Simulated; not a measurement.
# S2O4, PBE: a self-consistent calculation at fixed positions

Program: an electronic-structure code (development build), plane waves with its own PAW datasets. The cell matches entry 9010972 of the Crystallography Open Database, at 0.990 times its volume per atom.

## Input

Lengths are in Å, energies in eV and positions fractional. Keys for the starting density, mixing and convergence are left out.

```yaml
crystal:
  lattice:
    - [-6.050001, 0.0, 0.0]
    - [0.0, -2.960214, 3.059885]
    - [0.0, 2.960214, 3.059885]
  atoms:
    - { symbol: S, position: [0.0, 0.0, 0.0] }
    - { symbol: S, position: [0.5, 0.5, 0.5] }
    - { symbol: O, position: [0.86, 0.968, 0.268] }
    - { symbol: O, position: [0.14, 0.268, 0.968] }
    - { symbol: O, position: [0.64, 0.468, 0.768] }
    - { symbol: O, position: [0.36, 0.768, 0.468] }
kpoints:
  mp_grid: { grid: [3, 4, 4], shift: [0.0, 0.0, 0.0] }
magnetization:
  spin_polarized: false
scf:
  occupations: { method: fermi_dirac }
  lower_state_search: "off"
hamiltonian:
  pseudopotentials: { kind: paw }
  xc: pbe
basis:
  ecutwfc: 420
```

## Result

- Free energy: -4069.9522 eV per cell, -678.3254 eV per atom (its zero depends on the PAW datasets)
- Energy extrapolated to zero smearing: -4069.9522 eV per cell
- Valence electrons: 36
- k-points at the start of the run: 14
- Spin: not polarised

Electrons near each atom are the smooth valence density's integral over a sphere (radii in Å: S 1.32, O 0.95). The spheres may overlap, only waves up to 11 Å⁻¹ are summed, and the values aren't ionic charges.

| Atom | Electrons |
|---|---|
| S 1 | 7.95 |
| S 2 | 7.95 |
| O 3 | 5.89 |
| O 4 | 5.89 |
| O 5 | 5.89 |
| O 6 | 5.89 |

Long-wave Fourier components of the smooth valence density, as its integral over the cell times exp(-iG·r), in electrons:

| h k l | d, Å | Re | Im |
|---|---|---|---|
| 1 0 1 | 3.481 | 11.1 | -4.73 |
| 1 0 -1 | 3.481 | 11.1 | 4.73 |
| 1 1 0 | 3.481 | 11.1 | -4.73 |
| 1 -1 0 | 3.481 | 11.1 | 4.73 |
| 0 1 1 | 3.060 | 6.32 | -17.5 |
| 2 0 0 | 3.025 | 1.56 | 0.00 |
| 0 1 -1 | 2.960 | -0.71 | 0.00 |
| 1 1 -1 | 2.659 | -12.0 | 0.00 |
| 1 -1 1 | 2.659 | 12.0 | 0.00 |
| 2 0 1 | 2.466 | 9.02 | -8.22 |
| 2 0 -1 | 2.466 | -9.02 | -8.22 |
| 2 1 0 | 2.466 | -9.02 | 8.22 |
| 2 -1 0 | 2.466 | 9.02 | 8.22 |
| 2 1 1 | 2.151 | 1.85 | 2.55 |

This state isn't known to be the ground state.
